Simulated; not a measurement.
# Al2Cu4Mn2, PBE: a self-consistent calculation at fixed positions

Program: an electronic-structure code (development build), plane waves with its own PAW datasets. The cell is strained, with displaced atoms. It was generated, and needn't be a real material.

## Input

Lengths are in Å, energies in eV and positions fractional. Keys for the starting density, mixing and convergence are left out.

```yaml
crystal:
  lattice:
    - [-3.037744, -0.020392, 2.967116]
    - [3.051078, 0.025188, 2.98045]
    - [0.045581, 6.055002, 0.004796]
  atoms:
    - { symbol: Al, position: [0.00705, 0.000577, 0.013326] }
    - { symbol: Al, position: [0.465221, 0.484158, 0.468639] }
    - { symbol: Cu, position: [0.997431, 0.520697, 0.24151] }
    - { symbol: Cu, position: [0.482227, 0.99001, 0.737138] }
    - { symbol: Cu, position: [0.034892, 0.481171, 0.740107] }
    - { symbol: Cu, position: [0.4806, 0.024581, 0.269479] }
    - { symbol: Mn, position: [0.966186, 0.024289, 0.482485] }
    - { symbol: Mn, position: [0.509064, 0.498583, 0.981599] }
kpoints:
  mp_grid: { grid: [4, 4, 3], shift: [0.0, 0.0, 0.5] }
magnetization:
  spin_polarized: false
scf:
  occupations: { method: fermi_dirac }
  lower_state_search: "off"
hamiltonian:
  pseudopotentials: { kind: paw }
  xc: pbe
basis:
  ecutwfc: 420
```

## Result

- Free energy: -35371.4141 eV per cell, -4421.4268 eV per atom (its zero depends on the PAW datasets)
- Energy extrapolated to zero smearing: -35371.1829 eV per cell
- Valence electrons: 112
- k-points at the start of the run: 26
- Spin: not polarised

Electrons near each atom are the smooth valence density's integral over a sphere (radii in Å: Al 1.40, Cu 1.40, Mn 1.40). The spheres may overlap, only waves up to 11 Å⁻¹ are summed, and the values aren't ionic charges.

| Atom | Electrons |
|---|---|
| Al 1 | 2.19 |
| Al 2 | 2.30 |
| Cu 3 | 18.80 |
| Cu 4 | 18.63 |
| Cu 5 | 18.68 |
| Cu 6 | 18.84 |
| Mn 7 | 14.53 |
| Mn 8 | 14.42 |

Long-wave Fourier components of the smooth valence density, as its integral over the cell times exp(-iG·r), in electrons:

| h k l | d, Å | Re | Im |
|---|---|---|---|
| 0 0 1 | 6.054 | -3.72 | -0.43 |
| 0 1 0 | 4.264 | -0.12 | -3.46 |
| 1 0 0 | 4.245 | -0.40 | -4.22 |
| 0 1 1 | 3.505 | -23.4 | -0.08 |
| 1 0 -1 | 3.491 | -21.2 | 1.92 |
| 0 1 -1 | 3.467 | -23.9 | 4.40 |
| 1 0 1 | 3.461 | -13.9 | -3.89 |
| 1 -1 0 | 3.044 | -35.7 | 1.13 |
| 0 0 2 | 3.027 | -36.3 | 2.67 |
| 1 1 0 | 2.974 | -36.0 | 1.35 |
| 1 -1 -1 | 2.736 | 12.7 | -4.15 |
| 1 -1 1 | 2.704 | -5.79 | -3.93 |
| 1 1 1 | 2.671 | 6.06 | -0.91 |
| 1 1 -1 | 2.667 | -0.25 | -1.08 |

This state isn't known to be the ground state.
